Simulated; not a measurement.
# Ga8Se8, a composed functional: a self-consistent calculation at fixed positions

Program: an electronic-structure code (development build), plane waves with its own PAW datasets. The cell is strained, with displaced atoms. It was generated, and needn't be a real material.

## Input

Lengths are in Å, energies in eV and positions fractional. Keys for the starting density, mixing and convergence are left out.

```yaml
crystal:
  lattice:
    - [3.579503, 0.10348, 0.061135]
    - [-1.700135, 3.092219, -0.091949]
    - [0.520831, -0.603821, 32.24404]
  atoms:
    - { symbol: Ga, position: [0.956838, 0.009907, 0.034378] }
    - { symbol: Ga, position: [0.980931, 0.971412, 0.538687] }
    - { symbol: Se, position: [0.698967, 0.35105, 0.92435] }
    - { symbol: Se, position: [0.324895, 0.636951, 0.427733] }
    - { symbol: Ga, position: [0.333688, 0.652787, 0.205113] }
    - { symbol: Ga, position: [0.657603, 0.326684, 0.715662] }
    - { symbol: Ga, position: [0.378228, 0.714066, 0.293449] }
    - { symbol: Ga, position: [0.630662, 0.325651, 0.787372] }
    - { symbol: Ga, position: [0.999938, 0.011413, 0.965957] }
    - { symbol: Ga, position: [0.021338, 0.01373, 0.463676] }
    - { symbol: Se, position: [0.016454, 0.983608, 0.180178] }
    - { symbol: Se, position: [0.010261, 0.017032, 0.677558] }
    - { symbol: Se, position: [0.99275, 0.006423, 0.326836] }
    - { symbol: Se, position: [0.999089, 0.039174, 0.826019] }
    - { symbol: Se, position: [0.68202, 0.378401, 0.070752] }
    - { symbol: Se, position: [0.277795, 0.635709, 0.572128] }
kpoints:
  mp_grid: { grid: [6, 6, 1], shift: [0.0, 0.0, 0.0] }
magnetization:
  spin_polarized: false
scf:
  occupations: { method: fermi_dirac, width: 0.0237 }
  lower_state_search: "off"
hamiltonian:
  pseudopotentials: { kind: paw }
  xc: { exchange: r2scan, correlation: pbesol }
basis:
  ecutwfc: 500
```

## Result

- Free energy: -74244.3562 eV per cell, -4640.2723 eV per atom (its zero depends on the PAW datasets)
- Energy extrapolated to zero smearing: -74244.3562 eV per cell
- Valence electrons: 232
- k-points at the start of the run: 20
- Spin: not polarised

Electrons near each atom are the smooth valence density's integral over a sphere (radii in Å: Ga 1.40, Se 1.40). The spheres may overlap, only waves up to 11 Å⁻¹ are summed, and the values aren't ionic charges.

| Atom | Electrons |
|---|---|
| Ga 1 | 12.50 |
| Ga 2 | 12.42 |
| Se 3 | 15.14 |
| Se 4 | 15.27 |
| Ga 5 | 12.53 |
| Ga 6 | 12.32 |
| Ga 7 | 12.26 |
| Ga 8 | 12.28 |
| Ga 9 | 12.29 |
| Ga 10 | 12.33 |
| Se 11 | 15.53 |
| Se 12 | 15.21 |
| Se 13 | 15.32 |
| Se 14 | 15.20 |
| Se 15 | 15.29 |
| Se 16 | 15.33 |

Long-wave Fourier components of the smooth valence density, as its integral over the cell times exp(-iG·r), in electrons:

| h k l | d, Å | Re | Im |
|---|---|---|---|
| 0 0 1 | 32.211 | 0.06 | 0.85 |
| 0 0 2 | 16.106 | 1.97 | 1.76 |
| 0 0 3 | 10.737 | -0.16 | -1.51 |
| 0 0 4 | 8.053 | 24.0 | -0.28 |
| 0 0 5 | 6.442 | 3.07 | 3.86 |
| 0 0 6 | 5.369 | 7.58 | -7.42 |
| 0 0 7 | 4.602 | 1.55 | -10.3 |
| 0 0 8 | 4.026 | -113 | 3.26 |
| 0 0 9 | 3.579 | 4.42 | 5.37 |
| 0 0 10 | 3.221 | 2.56 | -0.42 |
| 1 0 0 | 3.186 | 44.2 | 0.91 |
| 1 0 1 | 3.174 | -29.7 | 41.4 |
| 1 0 -1 | 3.167 | 27.2 | 37.9 |
| 0 1 0 | 3.138 | 36.1 | -3.24 |

This state isn't known to be the ground state.
